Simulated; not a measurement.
# LaNiGa3, PBE: a self-consistent calculation at fixed positions

Program: an electronic-structure code (development build), plane waves with its own PAW datasets. The cell is a known structure type with other elements put in, then strained and with its atoms displaced. It was generated, and needn't be a real material.

## Input

Lengths are in Å, energies in eV and positions fractional. Keys for the starting density, mixing and convergence are left out.

```yaml
crystal:
  lattice:
    - [-0.043852, 4.383613, -0.07261]
    - [4.065903, -0.043852, 0.012861]
    - [1.995341, 2.25843, -5.138085]
  atoms:
    - { symbol: La, position: [0.122044, 0.134064, 0.741081] }
    - { symbol: Ni, position: [0.534236, 0.520047, 0.950771] }
    - { symbol: Ga, position: [0.872201, 0.365204, 0.247432] }
    - { symbol: Ga, position: [0.379747, 0.879553, 0.248969] }
    - { symbol: Ga, position: [0.779114, 0.772896, 0.4994] }
kpoints:
  mp_grid: { grid: [5, 5, 4], shift: [0.5, 0.5, 0.5] }
magnetization:
  spin_polarized: false
scf:
  occupations: { method: fermi_dirac }
  lower_state_search: "off"
hamiltonian:
  pseudopotentials: { kind: paw }
  xc: pbe
basis:
  ecutwfc: 420
```

## Result

- Free energy: -23441.1538 eV per cell, -4688.2308 eV per atom (its zero depends on the PAW datasets)
- Energy extrapolated to zero smearing: -23441.1054 eV per cell
- Valence electrons: 68
- k-points at the start of the run: 50
- Spin: not polarised

Electrons near each atom are the smooth valence density's integral over a sphere (radii in Å: La 1.40, Ni 1.38, Ga 1.40). The spheres may overlap, only waves up to 11 Å⁻¹ are summed, and the values aren't ionic charges.

| Atom | Electrons |
|---|---|
| La 1 | 8.27 |
| Ni 2 | 17.69 |
| Ga 3 | 12.25 |
| Ga 4 | 12.21 |
| Ga 5 | 12.51 |

Long-wave Fourier components of the smooth valence density, as its integral over the cell times exp(-iG·r), in electrons:

| h k l | d, Å | Re | Im |
|---|---|---|---|
| 0 0 1 | 5.106 | 4.06 | -10.1 |
| 1 0 1 | 4.076 | -12.8 | -6.74 |
| 1 0 0 | 3.978 | -9.09 | 9.74 |
| 0 1 0 | 3.784 | -9.07 | 7.17 |
| 0 1 1 | 3.769 | -13.0 | -9.63 |
| 1 -1 0 | 3.011 | 8.42 | -0.87 |
| 1 1 1 | 2.950 | 7.87 | -3.63 |
| 1 0 2 | 2.733 | -12.7 | 5.03 |
| 1 0 -1 | 2.645 | -15.1 | -4.23 |
| 1 -1 1 | 2.625 | 3.75 | 22.9 |
| 0 1 -1 | 2.617 | -14.6 | -4.37 |
| 0 1 2 | 2.603 | -12.9 | 4.95 |
| 1 1 2 | 2.575 | 3.40 | 25.5 |
| 1 -1 -1 | 2.563 | 2.72 | -23.9 |

This state isn't known to be the ground state.
